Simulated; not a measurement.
# F6K2Cu2, r2SCAN +U: a self-consistent calculation at fixed positions

Program: an electronic-structure code (development build), plane waves with its own PAW datasets. The cell is a known structure type with other elements put in, at an estimated volume. It was generated, and needn't be a real material.

## Input

Lengths are in Å, energies in eV and positions fractional. Keys for the starting density, mixing and convergence are left out.

```yaml
crystal:
  lattice:
    - [4.16303, 0.0, 0.0]
    - [0.0, 4.16303, 0.0]
    - [0.0, 0.0, 8.32606]
  atoms:
    - { symbol: F, position: [0.5, 0.0, 0.0], spin: 0.0 }
    - { symbol: F, position: [0.5, 0.0, 0.5], spin: 0.0 }
    - { symbol: F, position: [0.0, 0.5, 0.0], spin: 0.0 }
    - { symbol: F, position: [0.0, 0.5, 0.5], spin: 0.0 }
    - { symbol: F, position: [0.0, 0.0, 0.25], spin: 0.0 }
    - { symbol: F, position: [0.0, 0.0, 0.75], spin: 0.0 }
    - { symbol: K, position: [0.5, 0.5, 0.25], spin: 0.0 }
    - { symbol: K, position: [0.5, 0.5, 0.75], spin: 0.0 }
    - { symbol: Cu, position: [0.0, 0.0, 0.0], spin: 1.0 }
    - { symbol: Cu, position: [0.0, 0.0, 0.5], spin: -1.0 }
kpoints:
  mp_grid: { grid: [4, 4, 2], shift: [0.0, 0.0, 0.0] }
magnetization:
  spin_polarized: true
scf:
  occupations: { method: fermi_dirac }
hamiltonian:
  pseudopotentials: { kind: paw }
  xc: r2scan
  hubbard:
    projectors: all-electron-ortho-atomic
    sites: [{ species: Cu, l: d, u_eff: 5.37 }]
basis:
  ecutwfc: 500
```

## Result

- Free energy: -21210.4150 eV per cell, -2121.0415 eV per atom (its zero depends on the PAW datasets)
- Energy extrapolated to zero smearing: -21210.4150 eV per cell
- Valence electrons: 98
- k-points at the start of the run: 20 (the crystal's symmetry wasn't imposed)
- Spin: collinear
- Total spin moment of the cell: about 0.0 μB

Electrons near each atom are the smooth valence density's integral over a sphere (radii in Å: F 0.96, K 1.40, Cu 1.40). The spheres may overlap, only waves up to 11 Å⁻¹ are summed, and the values aren't ionic charges. The spin moments are the program's own, from other spheres that don't overlap.

| Atom | Electrons | Spin moment, μB |
|---|---|---|
| F 1 | 6.74 | 0.01 |
| F 2 | 6.74 | -0.01 |
| F 3 | 6.74 | 0.01 |
| F 4 | 6.74 | -0.01 |
| F 5 | 6.72 | 0.00 |
| F 6 | 6.72 | 0.00 |
| K 7 | 7.74 | 0.00 |
| K 8 | 7.74 | 0.00 |
| Cu 9 | 18.28 | 0.88 |
| Cu 10 | 18.28 | -0.88 |

Long-wave Fourier components of the smooth valence density, as the integral over the cell of the density times exp(-iG·r), in electrons:

| h k l | d, Å | Re | Im |
|---|---|---|---|
| 0 0 2 | 4.163 | 31.9 | 0.00 |
| 0 1 0 | 4.163 | 31.7 | 0.00 |
| 1 0 0 | 4.163 | 31.7 | 0.00 |
| 0 1 2 | 2.944 | 27.4 | 0.00 |
| 0 1 -2 | 2.944 | 27.4 | 0.00 |
| 1 0 2 | 2.944 | 27.4 | 0.00 |
| 1 0 -2 | 2.944 | 27.4 | 0.00 |
| 1 1 0 | 2.944 | 27.2 | 0.00 |
| 1 -1 0 | 2.944 | 27.2 | 0.00 |
| 1 1 2 | 2.404 | -10.8 | 0.00 |
| 1 1 -2 | 2.404 | -10.8 | 0.00 |
| 1 -1 2 | 2.404 | -10.8 | 0.00 |
| 1 -1 -2 | 2.404 | -10.8 | 0.00 |
| 0 0 4 | 2.082 | 55.0 | 0.00 |

This state isn't known to be the ground state.
